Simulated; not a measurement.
# Sn4Ti4Co8, r2SCAN: a self-consistent calculation at fixed positions

Program: an electronic-structure code (development build), plane waves with its own PAW datasets. The cell is a slab in vacuum. It was generated, and needn't be a real material.

## Input

Lengths are in Å, energies in eV and positions fractional. Keys for the starting density, mixing and convergence are left out.

```yaml
crystal:
  lattice:
    - [4.225292, 0.0, 0.0]
    - [-1.948634, -3.779063, 0.0]
    - [0.0, 0.0, 21.8155]
  atoms:
    - { symbol: Sn, position: [0.699649, 0.30106, 0.139082] }
    - { symbol: Sn, position: [0.297522, 0.600694, 0.303317] }
    - { symbol: Sn, position: [0.920237, 0.919174, 0.461224] }
    - { symbol: Sn, position: [0.560481, 0.280488, 0.627649] }
    - { symbol: Ti, position: [0.379849, 0.6115, 0.060755] }
    - { symbol: Ti, position: [0.004735, 0.9662, 0.226206] }
    - { symbol: Ti, position: [0.617233, 0.284373, 0.385346] }
    - { symbol: Ti, position: [0.262167, 0.568312, 0.547189] }
    - { symbol: Co, position: [0.702063, 0.272385, 0.015169] }
    - { symbol: Co, position: [0.324185, 0.597032, 0.180502] }
    - { symbol: Co, position: [0.964115, 0.917029, 0.344551] }
    - { symbol: Co, position: [0.590511, 0.293358, 0.507565] }
    - { symbol: Co, position: [0.000867, 0.96083, 0.098962] }
    - { symbol: Co, position: [0.659853, 0.261105, 0.26496] }
    - { symbol: Co, position: [0.284677, 0.647217, 0.42837] }
    - { symbol: Co, position: [0.87749, 0.933937, 0.589396] }
kpoints:
  mp_grid: { grid: [5, 5, 1], shift: [0.5, 0.5, 0.0] }
magnetization:
  spin_polarized: false
scf:
  occupations: { method: fermi_dirac }
  lower_state_search: "off"
hamiltonian:
  pseudopotentials: { kind: paw }
  xc: r2scan
basis:
  ecutwfc: 500
```

## Result

- Free energy: -75221.7493 eV per cell, -4701.3593 eV per atom (its zero depends on the PAW datasets)
- Energy extrapolated to zero smearing: -75221.4612 eV per cell
- Valence electrons: 240
- k-points at the start of the run: 13
- Spin: not polarised

Electrons near each atom are the smooth valence density's integral over a sphere (radii in Å: Sn 1.40, Ti 1.40, Co 1.39). The spheres may overlap, only waves up to 11 Å⁻¹ are summed, and the values aren't ionic charges.

| Atom | Electrons |
|---|---|
| Sn 1 | 12.58 |
| Sn 2 | 12.61 |
| Sn 3 | 12.64 |
| Sn 4 | 12.36 |
| Ti 5 | 10.85 |
| Ti 6 | 10.99 |
| Ti 7 | 11.02 |
| Ti 8 | 11.00 |
| Co 9 | 16.27 |
| Co 10 | 16.86 |
| Co 11 | 16.95 |
| Co 12 | 16.88 |
| Co 13 | 16.76 |
| Co 14 | 16.90 |
| Co 15 | 16.97 |
| Co 16 | 16.72 |

Long-wave Fourier components of the smooth valence density, as its integral over the cell times exp(-iG·r), in electrons:

| h k l | d, Å | Re | Im |
|---|---|---|---|
| 0 0 1 | 21.816 | -45.9 | -92.6 |
| 0 0 2 | 10.908 | 29.3 | -34.9 |
| 0 0 3 | 7.272 | -3.53 | -1.34 |
| 0 0 4 | 5.454 | -5.94 | -24.3 |
| 0 0 5 | 4.363 | 9.74 | -9.76 |
| 0 1 0 | 3.779 | 0.01 | -11.7 |
| 1 0 0 | 3.755 | -5.92 | 18.5 |
| 0 1 1 | 3.724 | 1.61 | -5.63 |
| 0 1 -1 | 3.724 | -9.95 | -12.4 |
| 1 0 1 | 3.701 | -4.79 | -3.49 |
| 1 0 -1 | 3.701 | 8.11 | 7.17 |
| 0 0 6 | 3.636 | -4.53 | 6.92 |
| 1 -1 0 | 3.619 | 0.20 | -4.91 |
| 0 1 2 | 3.571 | -13.7 | -6.67 |

This state isn't known to be the ground state.
